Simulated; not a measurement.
# ScSi2Ru2, a composed functional: a self-consistent calculation at fixed positions

Program: an electronic-structure code (development build), plane waves with its own PAW datasets. The cell is a known structure type with other elements put in, then strained and with its atoms displaced. It was generated, and needn't be a real material.

## Input

Lengths are in Å, energies in eV and positions fractional. Keys for the starting density, mixing and convergence are left out.

```yaml
crystal:
  lattice:
    - [-0.052663, 4.030278, 0.056231]
    - [3.951735, -0.052663, 0.059198]
    - [1.88188, 1.924542, -4.623114]
  atoms:
    - { symbol: Sc, position: [0.988802, 0.991106, 0.998586] }
    - { symbol: Si, position: [0.365905, 0.387383, 0.240493] }
    - { symbol: Si, position: [0.622667, 0.622779, 0.750468] }
    - { symbol: Ru, position: [0.741234, 0.252187, 0.507466] }
    - { symbol: Ru, position: [0.251287, 0.754093, 0.495877] }
kpoints:
  mp_grid: { grid: [5, 5, 4], shift: [0.0, 0.5, 0.0] }
magnetization:
  spin_polarized: false
scf:
  occupations: { method: methfessel_paxton, width: 0.1123 }
  lower_state_search: "off"
hamiltonian:
  pseudopotentials: { kind: paw }
  xc:
    exchange: { pbe: { weight: 1.0, kappa: 0.788, mu: 0.1513 } }
    correlation: lyp
basis:
  ecutwfc: 420
```

## Result

- Free energy: -15022.9234 eV per cell, -3004.5847 eV per atom (its zero depends on the PAW datasets)
- Energy extrapolated to zero smearing: -15022.9235 eV per cell
- Valence electrons: 51
- k-points at the start of the run: 51
- Spin: not polarised

Electrons near each atom are the smooth valence density's integral over a sphere (radii in Å: Sc 1.40, Si 1.40, Ru 1.40). The spheres may overlap, only waves up to 11 Å⁻¹ are summed, and the values aren't ionic charges.

| Atom | Electrons |
|---|---|
| Sc 1 | 9.50 |
| Si 2 | 4.26 |
| Si 3 | 4.39 |
| Ru 4 | 15.68 |
| Ru 5 | 15.67 |

Long-wave Fourier components of the smooth valence density, as its integral over the cell times exp(-iG·r), in electrons:

| h k l | d, Å | Re | Im |
|---|---|---|---|
| 0 0 1 | 4.678 | -17.2 | 0.36 |
| 1 0 0 | 3.738 | 4.18 | 0.42 |
| 0 1 0 | 3.678 | 4.88 | 0.50 |
| 1 0 1 | 3.662 | 4.60 | 0.41 |
| 0 1 1 | 3.600 | 5.58 | 0.46 |
| 1 -1 0 | 2.859 | -10.5 | -0.58 |
| 1 1 1 | 2.783 | -10.4 | 0.99 |
| 1 0 -1 | 2.500 | 7.22 | 0.37 |
| 0 1 -1 | 2.484 | 5.34 | 0.21 |
| 1 -1 1 | 2.441 | 20.7 | 0.64 |
| 1 -1 -1 | 2.438 | 20.5 | 0.85 |
| 1 1 0 | 2.436 | 20.5 | 0.70 |
| 1 0 2 | 2.433 | 6.43 | 0.52 |
| 0 1 2 | 2.413 | 4.73 | 0.43 |

This state isn't known to be the ground state.
